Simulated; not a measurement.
# Ag2In4, r2SCAN: a self-consistent calculation at fixed positions

Program: an electronic-structure code (development build), plane waves with its own PAW datasets. The cell matches entry 1509416 of the Crystallography Open Database, at 0.997 times its volume per atom.

## Input

Lengths are in Å, energies in eV and positions fractional. Keys for the starting density, mixing and convergence are left out.

```yaml
crystal:
  lattice:
    - [0.0, 0.0, 5.599054]
    - [3.431469, -3.431469, 2.799527]
    - [3.431469, 3.431469, -2.799527]
  atoms:
    - { symbol: Ag, position: [0.25, 0.0, 0.0] }
    - { symbol: Ag, position: [0.75, 0.0, 0.0] }
    - { symbol: In, position: [0.658, 0.5, 0.816] }
    - { symbol: In, position: [0.158, 0.184, 0.5] }
    - { symbol: In, position: [0.342, 0.5, 0.184] }
    - { symbol: In, position: [0.842, 0.816, 0.5] }
kpoints:
  mp_grid: { grid: [4, 4, 4], shift: [0.0, 0.0, 0.0] }
magnetization:
  spin_polarized: false
scf:
  occupations: { method: fermi_dirac }
  lower_state_search: "off"
hamiltonian:
  pseudopotentials: { kind: paw }
  xc: r2scan
basis:
  ecutwfc: 500
```

## Result

- Free energy: -37655.1563 eV per cell, -6275.8594 eV per atom (its zero depends on the PAW datasets)
- Energy extrapolated to zero smearing: -37655.1019 eV per cell
- Valence electrons: 90
- k-points at the start of the run: 13
- Spin: not polarised

Electrons near each atom are the smooth valence density's integral over a sphere (radii in Å: Ag 1.40, In 1.40). The spheres may overlap, only waves up to 11 Å⁻¹ are summed, and the values aren't ionic charges.

| Atom | Electrons |
|---|---|
| Ag 1 | 18.18 |
| Ag 2 | 18.18 |
| In 3 | 11.41 |
| In 4 | 11.41 |
| In 5 | 11.41 |
| In 6 | 11.41 |

Long-wave Fourier components of the smooth valence density, as its integral over the cell times exp(-iG·r), in electrons:

| h k l | d, Å | Re | Im |
|---|---|---|---|
| 0 0 1 | 4.853 | 19.9 | 0.00 |
| 0 1 0 | 4.853 | 19.9 | 0.00 |
| 0 1 1 | 3.432 | 14.1 | 0.00 |
| 0 1 -1 | 3.432 | 14.1 | 0.00 |
| 2 1 -1 | 2.800 | 4.41 | 0.00 |
| 1 0 1 | 2.691 | -20.9 | 0.00 |
| 1 0 -2 | 2.691 | 20.9 | 0.00 |
| 1 1 1 | 2.691 | 20.9 | 0.00 |
| 1 1 -2 | 2.691 | -20.9 | 0.00 |
| 1 2 0 | 2.691 | -20.9 | 0.00 |
| 1 2 -1 | 2.691 | 20.9 | 0.00 |
| 1 -1 0 | 2.691 | 20.9 | 0.00 |
| 1 -1 -1 | 2.691 | -20.9 | 0.00 |
| 0 0 2 | 2.426 | 24.9 | 0.00 |

This state isn't known to be the ground state.
